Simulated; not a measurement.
# CdBa2Hg2, r2SCAN: a self-consistent calculation at fixed positions

Program: an electronic-structure code (development build), plane waves with its own PAW datasets. The cell is a known structure type with other elements put in, then strained and with its atoms displaced. It was generated, and needn't be a real material.

## Input

Lengths are in Å, energies in eV and positions fractional. Keys for the starting density, mixing and convergence are left out.

```yaml
crystal:
  lattice:
    - [-2.377128, 3.726161, 5.166729]
    - [4.698312, 0.016462, -0.039923]
    - [2.40348, 3.546534, -5.014457]
  atoms:
    - { symbol: Cd, position: [0.001728, 0.994771, 0.988456] }
    - { symbol: Ba, position: [0.732911, 0.208336, 0.296551] }
    - { symbol: Ba, position: [0.287634, 0.775268, 0.713493] }
    - { symbol: Hg, position: [0.691156, 0.486569, 0.702674] }
    - { symbol: Hg, position: [0.298604, 0.489443, 0.336337] }
kpoints:
  mp_grid: { grid: [3, 4, 3], shift: [0.5, 0.5, 0.0] }
magnetization:
  spin_polarized: false
scf:
  occupations: { method: fermi_dirac }
  lower_state_search: "off"
hamiltonian:
  pseudopotentials: { kind: paw }
  xc: r2scan
basis:
  ecutwfc: 500
```

## Result

- Free energy: -47854.8184 eV per cell, -9570.9637 eV per atom (its zero depends on the PAW datasets)
- Energy extrapolated to zero smearing: -47854.7440 eV per cell
- Valence electrons: 80
- k-points at the start of the run: 18
- Spin: not polarised

Electrons near each atom are the smooth valence density's integral over a sphere (radii in Å: Cd 1.40, Ba 1.40, Hg 1.40). The spheres may overlap, only waves up to 11 Å⁻¹ are summed, and the values aren't ionic charges.

| Atom | Electrons |
|---|---|
| Cd 1 | 18.66 |
| Ba 2 | 7.34 |
| Ba 3 | 7.35 |
| Hg 4 | 18.65 |
| Hg 5 | 18.65 |

Long-wave Fourier components of the smooth valence density, as its integral over the cell times exp(-iG·r), in electrons:

| h k l | d, Å | Re | Im |
|---|---|---|---|
| 1 0 0 | 6.022 | 3.82 | -0.44 |
| 0 0 1 | 5.796 | -0.06 | 3.17 |
| 1 0 -1 | 5.067 | 38.6 | 4.15 |
| 1 -1 -1 | 4.290 | -12.6 | -4.61 |
| 0 1 0 | 4.235 | -12.7 | -1.74 |
| 0 1 1 | 3.959 | 18.1 | 0.86 |
| 1 -1 0 | 3.932 | 15.4 | 0.06 |
| 1 0 1 | 3.634 | 3.29 | 1.94 |
| 2 -1 -1 | 3.162 | 26.9 | -2.08 |
| 1 1 0 | 3.132 | 29.3 | 1.14 |
| 2 0 -1 | 3.112 | 11.5 | -2.91 |
| 1 -1 -2 | 3.108 | 32.3 | -0.38 |
| 0 1 -1 | 3.054 | 29.8 | 1.98 |
| 1 0 -2 | 3.017 | 6.14 | -5.39 |

This state isn't known to be the ground state.
